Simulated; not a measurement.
# Cu4F8, PBE +U: a self-consistent calculation at fixed positions

Program: an electronic-structure code (development build), plane waves with its own PAW datasets. The cell is a slab in vacuum. It was generated, and needn't be a real material.

## Input

Lengths are in Å, energies in eV and positions fractional. Keys for the starting density, mixing and convergence are left out.

```yaml
crystal:
  lattice:
    - [3.338093, 0.0, 0.0]
    - [-0.544416, 4.570277, 0.0]
    - [0.0, 0.0, 25.30121849]
  atoms:
    - { symbol: Cu, position: [0.947032, 0.012824, 0.38263992], spin: 1.0 }
    - { symbol: Cu, position: [0.930525, 0.958629, 0.54643535], spin: -1.0 }
    - { symbol: Cu, position: [0.479762, 0.499702, 0.46273945], spin: -1.0 }
    - { symbol: Cu, position: [0.474984, 0.46276, 0.63639174], spin: 1.0 }
    - { symbol: F, position: [0.03808, 0.303336, 0.41947429] }
    - { symbol: F, position: [0.03931, 0.27265, 0.59172823] }
    - { symbol: F, position: [0.384232, 0.224094, 0.3359522] }
    - { symbol: F, position: [0.419488, 0.202617, 0.5002155] }
    - { symbol: F, position: [0.975519, 0.692598, 0.48245754] }
    - { symbol: F, position: [0.926275, 0.641411, 0.6640478] }
    - { symbol: F, position: [0.531989, 0.827286, 0.40385642] }
    - { symbol: F, position: [0.486515, 0.793211, 0.58079783] }
kpoints:
  mp_grid: { grid: [5, 4, 1], shift: [0.5, 0.5, 0.0] }
magnetization:
  spin_polarized: true
scf:
  occupations: { method: methfessel_paxton, width: 0.0247 }
hamiltonian:
  pseudopotentials: { kind: paw }
  xc: pbe
  hubbard:
    sites: [{ species: Cu, l: d, u_eff: 4.72 }]
    projectors: all-electron-ortho-atomic
efield:
  axis: 3
  dipole_correction: true
basis:
  ecutwfc: 420
```

## Result

- Free energy: -32955.8445 eV per cell, -2746.3204 eV per atom (its zero depends on the PAW datasets)
- Energy extrapolated to zero smearing: -32955.8442 eV per cell
- Valence electrons: 132
- k-points at the start of the run: 10
- Spin: collinear
- Total spin moment of the cell: about 0.0 μB

Electrons near each atom are the smooth valence density's integral over a sphere (radii in Å: Cu 1.40, F 0.96). The spheres may overlap, only waves up to 11 Å⁻¹ are summed, and the values aren't ionic charges. The spin moments are the program's own, from other spheres that don't overlap.

| Atom | Electrons | Spin moment, μB |
|---|---|---|
| Cu 1 | 20.25 | 0.67 |
| Cu 2 | 18.84 | -0.73 |
| Cu 3 | 19.64 | -0.71 |
| Cu 4 | 18.69 | 0.57 |
| F 5 | 6.87 | 0.03 |
| F 6 | 6.72 | -0.02 |
| F 7 | 6.57 | 0.23 |
| F 8 | 6.82 | -0.09 |
| F 9 | 6.76 | -0.08 |
| F 10 | 6.71 | 0.08 |
| F 11 | 6.85 | 0.03 |
| F 12 | 6.74 | -0.04 |

Long-wave Fourier components of the smooth valence density, as its integral over the cell times exp(-iG·r), in electrons:

| h k l | d, Å | Re | Im |
|---|---|---|---|
| 0 0 1 | 25.301 | -108 | 1.68 |
| 0 0 2 | 12.651 | 50.8 | -0.12 |
| 0 0 3 | 8.434 | 3.07 | -4.53 |
| 0 0 4 | 6.325 | -26.7 | 8.55 |
| 0 0 5 | 5.060 | 18.7 | -7.93 |
| 0 1 0 | 4.570 | -1.92 | -3.02 |
| 0 1 1 | 4.497 | -7.87 | -18.1 |
| 0 1 -1 | 4.497 | 7.31 | 20.0 |
| 0 1 2 | 4.298 | 11.7 | 23.7 |
| 0 1 -2 | 4.298 | -3.83 | -16.3 |
| 0 0 6 | 4.217 | 1.60 | 2.21 |
| 0 1 3 | 4.018 | -4.63 | -5.47 |
| 0 1 -3 | 4.018 | -2.08 | -8.41 |
| 0 1 4 | 3.704 | -7.92 | -26.9 |

A later search on this cell and these settings reached a state 1.1 meV per atom lower, so the state above isn't the ground state.
